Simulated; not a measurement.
# Sm2Cr2Si6, r2SCAN: a self-consistent calculation at fixed positions

Program: an electronic-structure code (development build), plane waves with its own PAW datasets. The cell is a known structure type with other elements put in, then strained and with its atoms displaced. It was generated, and needn't be a real material.

## Input

Lengths are in Å, energies in eV and positions fractional. Keys for the starting density, mixing and convergence are left out.

```yaml
crystal:
  lattice:
    - [3.172992, 5.104326, -0.126004]
    - [-2.942016, 4.970972, -0.18575]
    - [0.055488, -0.167164, 5.651042]
  atoms:
    - { symbol: Sm, position: [0.33111, 0.338383, 0.759863] }
    - { symbol: Sm, position: [0.684284, 0.658895, 0.260526] }
    - { symbol: Cr, position: [0.996115, 0.992709, 0.990837] }
    - { symbol: Cr, position: [0.988391, 0.980679, 0.493201] }
    - { symbol: Si, position: [0.195416, 0.186602, 0.237333] }
    - { symbol: Si, position: [0.799421, 0.389898, 0.754888] }
    - { symbol: Si, position: [0.618798, 0.196628, 0.261124] }
    - { symbol: Si, position: [0.815767, 0.794045, 0.724651] }
    - { symbol: Si, position: [0.178456, 0.626957, 0.25101] }
    - { symbol: Si, position: [0.388426, 0.804359, 0.743132] }
kpoints:
  mp_grid: { grid: [4, 4, 3], shift: [0.0, 0.5, 0.5] }
magnetization:
  spin_polarized: false
scf:
  occupations: { method: fermi_dirac, width: 0.0991 }
  lower_state_search: standard
hamiltonian:
  pseudopotentials: { kind: paw }
  xc: r2scan
basis:
  ecutwfc: 500
```

## Result

- Free energy: -27109.3428 eV per cell, -2710.9343 eV per atom (its zero depends on the PAW datasets)
- Energy extrapolated to zero smearing: -27109.1478 eV per cell
- Valence electrons: 84
- k-points at the start of the run: 24
- Spin: not polarised

Electrons near each atom are the smooth valence density's integral over a sphere (radii in Å: Sm 1.40, Cr 1.40, Si 1.40). The spheres may overlap, only waves up to 11 Å⁻¹ are summed, and the values aren't ionic charges.

| Atom | Electrons |
|---|---|
| Sm 1 | 13.77 |
| Sm 2 | 13.80 |
| Cr 3 | 13.69 |
| Cr 4 | 13.83 |
| Si 5 | 3.44 |
| Si 6 | 3.49 |
| Si 7 | 3.44 |
| Si 8 | 3.67 |
| Si 9 | 3.59 |
| Si 10 | 3.41 |

Long-wave Fourier components of the smooth valence density, as its integral over the cell times exp(-iG·r), in electrons:

| h k l | d, Å | Re | Im |
|---|---|---|---|
| 0 0 1 | 5.642 | -0.55 | 0.16 |
| 1 0 0 | 5.330 | 13.0 | 1.93 |
| 0 1 0 | 5.118 | 10.3 | 2.24 |
| 1 1 0 | 5.027 | 10.7 | 3.60 |
| 1 0 -1 | 3.901 | -14.7 | -1.21 |
| 0 1 -1 | 3.888 | -13.7 | -2.42 |
| 1 1 -1 | 3.873 | 14.0 | -1.41 |
| 1 0 1 | 3.849 | 14.7 | -3.14 |
| 0 1 1 | 3.701 | 13.3 | -2.38 |
| 1 1 1 | 3.644 | -13.0 | 0.24 |
| 1 -1 0 | 3.055 | 34.7 | -2.13 |
| 2 1 0 | 2.997 | 33.8 | 2.17 |
| 1 2 0 | 2.883 | 32.7 | 3.29 |
| 0 0 2 | 2.821 | -3.37 | 3.62 |

This state isn't known to be the ground state.
